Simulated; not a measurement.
# Nb2O2Br2, r2SCAN with spin-orbit coupling: a self-consistent calculation at fixed positions

Program: an electronic-structure code (development build), plane waves with its own PAW datasets. The cell is a known structure type with other elements put in, then strained and with its atoms displaced. It was generated, and needn't be a real material.

## Input

Lengths are in Å, energies in eV and positions fractional. Keys for the starting density, mixing and convergence are left out.

```yaml
crystal:
  lattice:
    - [3.848907, 0.12041, -0.002571]
    - [0.107811, 3.463642, -0.005519]
    - [-0.005738, -0.013756, 8.817746]
  atoms:
    - { symbol: Nb, position: [0.256939, 0.286489, 0.113656], spin: 1, spin_axis: [-0.00065, -0.00156, 1.0] }
    - { symbol: Nb, position: [0.786056, 0.761875, 0.885725], spin: -1, spin_axis: [-0.00065, -0.00156, 1.0] }
    - { symbol: O, position: [0.240736, 0.761369, 0.967584] }
    - { symbol: O, position: [0.758405, 0.209419, 0.039239] }
    - { symbol: Br, position: [0.234448, 0.748115, 0.335029] }
    - { symbol: Br, position: [0.734144, 0.240604, 0.659571] }
kpoints:
  mp_grid: { grid: [5, 5, 2], shift: [0.0, 0.5, 0.5] }
magnetization:
  noncollinear: true
  spin_orbit: true
scf:
  occupations: { method: fermi_dirac }
hamiltonian:
  pseudopotentials: { kind: paw_fr }
  xc: r2scan
basis:
  ecutwfc: 500
```

## Result

- Free energy: -15836.5144 eV per cell, -2639.4191 eV per atom (its zero depends on the PAW datasets)
- Energy extrapolated to zero smearing: -15836.4615 eV per cell
- Valence electrons: 52
- k-points at the start of the run: 50
- Spin: spinor wavefunctions
- Total spin moment of the cell: about (0.0, 0.0, 0.1) μB

Electrons near each atom are the smooth valence density's integral over a sphere (radii in Å: Nb 1.40, O 0.95, Br 1.40). The spheres may overlap, only waves up to 11 Å⁻¹ are summed, and the values aren't ionic charges. The spin moments are the program's own, under a smooth weight round each atom that overlaps its neighbours', so an atom can show some of a neighbour's spin and they needn't add up to the total.

| Atom | Electrons | Spin moment (x, y, z), μB |
|---|---|---|
| Nb 1 | 11.59 | 0.00, 0.00, 1.08 |
| Nb 2 | 11.66 | 0.00, 0.00, -1.02 |
| O 3 | 5.89 | 0.00, 0.00, 0.00 |
| O 4 | 5.85 | 0.00, 0.00, 0.01 |
| Br 5 | 6.20 | 0.00, 0.00, 0.05 |
| Br 6 | 6.17 | 0.00, 0.00, -0.05 |

Long-wave Fourier components of the smooth valence density, as its integral over the cell times exp(-iG·r), in electrons:

| h k l | d, Å | Re | Im |
|---|---|---|---|
| 0 0 1 | 8.818 | 22.5 | -0.32 |
| 0 0 2 | 4.409 | 7.82 | -0.56 |
| 1 0 0 | 3.843 | 2.10 | -0.21 |
| 1 0 -1 | 3.525 | 15.9 | -1.09 |
| 1 0 1 | 3.522 | -12.7 | 0.45 |
| 0 1 0 | 3.459 | 0.56 | 0.32 |
| 0 1 -1 | 3.223 | 6.35 | -1.03 |
| 0 1 1 | 3.216 | -5.25 | 1.79 |
| 0 0 3 | 2.939 | 5.28 | -0.19 |
| 1 0 -2 | 2.899 | 4.88 | -2.26 |
| 1 0 2 | 2.895 | -3.71 | 2.10 |
| 0 1 -2 | 2.725 | 20.5 | -1.15 |
| 0 1 2 | 2.717 | -18.5 | 1.36 |
| 1 1 0 | 2.655 | 1.25 | 4.78 |

This state isn't known to be the ground state.
